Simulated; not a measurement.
# Cs2La2Zn2Te6, r2SCAN: a self-consistent calculation at fixed positions

Program: an electronic-structure code (development build), plane waves with its own PAW datasets. The cell is a known structure type with other elements put in, then strained and with its atoms displaced. It was generated, and needn't be a real material.

## Input

Lengths are in Å, energies in eV and positions fractional. Keys for the starting density, mixing and convergence are left out.

```yaml
crystal:
  lattice:
    - [4.330418, 0.015403, -0.011949]
    - [2.135867, -8.231058, -0.005242]
    - [0.031628, 0.001018, -11.479081]
  atoms:
    - { symbol: Cs, position: [0.748334, 0.519298, 0.746997] }
    - { symbol: Cs, position: [0.256335, 0.488189, 0.246314] }
    - { symbol: La, position: [0.993715, 0.999805, 0.999341] }
    - { symbol: La, position: [0.998568, 0.008909, 0.505494] }
    - { symbol: Zn, position: [0.441721, 0.085965, 0.749023] }
    - { symbol: Zn, position: [0.514095, 0.922871, 0.248056] }
    - { symbol: Te, position: [0.378945, 0.243473, 0.940826] }
    - { symbol: Te, position: [0.627159, 0.759174, 0.441857] }
    - { symbol: Te, position: [0.605335, 0.752659, 0.061293] }
    - { symbol: Te, position: [0.373843, 0.248153, 0.560522] }
    - { symbol: Te, position: [0.065242, 0.87268, 0.745931] }
    - { symbol: Te, position: [0.931657, 0.120721, 0.254442] }
kpoints:
  mp_grid: { grid: [4, 3, 2], shift: [0.5, 0.0, 0.5] }
magnetization:
  spin_polarized: false
scf:
  occupations: { method: fermi_dirac }
  lower_state_search: "off"
hamiltonian:
  pseudopotentials: { kind: paw }
  xc: r2scan
basis:
  ecutwfc: 500
```

## Result

- Free energy: -72536.5930 eV per cell, -6044.7161 eV per atom (its zero depends on the PAW datasets)
- Energy extrapolated to zero smearing: -72536.5930 eV per cell
- Valence electrons: 160
- k-points at the start of the run: 12
- Spin: not polarised

Electrons near each atom are the smooth valence density's integral over a sphere (radii in Å: Cs 1.40, La 1.40, Zn 1.40, Te 1.40). The spheres may overlap, only waves up to 11 Å⁻¹ are summed, and the values aren't ionic charges.

| Atom | Electrons |
|---|---|
| Cs 1 | 6.70 |
| Cs 2 | 6.69 |
| La 3 | 8.29 |
| La 4 | 8.32 |
| Zn 5 | 11.29 |
| Zn 6 | 11.30 |
| Te 7 | 14.31 |
| Te 8 | 14.28 |
| Te 9 | 14.30 |
| Te 10 | 14.32 |
| Te 11 | 14.30 |
| Te 12 | 14.31 |

Long-wave Fourier components of the smooth valence density, as the integral over the cell of the density times exp(-iG·r), in electrons:

| h k l | d, Å | Re | Im |
|---|---|---|---|
| 0 0 1 | 11.479 | -0.79 | 0.40 |
| 0 1 0 | 8.239 | 46.2 | -0.24 |
| 0 1 -1 | 6.694 | -11.0 | 0.89 |
| 0 1 1 | 6.693 | 9.73 | -0.02 |
| 0 0 2 | 5.739 | -5.30 | -1.90 |
| 0 1 -2 | 4.710 | -10.9 | -0.84 |
| 0 1 2 | 4.709 | -8.53 | -0.11 |
| 1 0 0 | 4.195 | -19.7 | -2.95 |
| 1 1 0 | 4.181 | -18.3 | -1.96 |
| 0 2 0 | 4.119 | -15.5 | -1.14 |
| 1 0 1 | 3.947 | 14.3 | 0.35 |
| 1 1 1 | 3.935 | -15.5 | -1.80 |
| 1 0 -1 | 3.934 | -17.9 | -2.22 |
| 1 1 -1 | 3.922 | 17.1 | 0.63 |

This state isn't known to be the ground state.
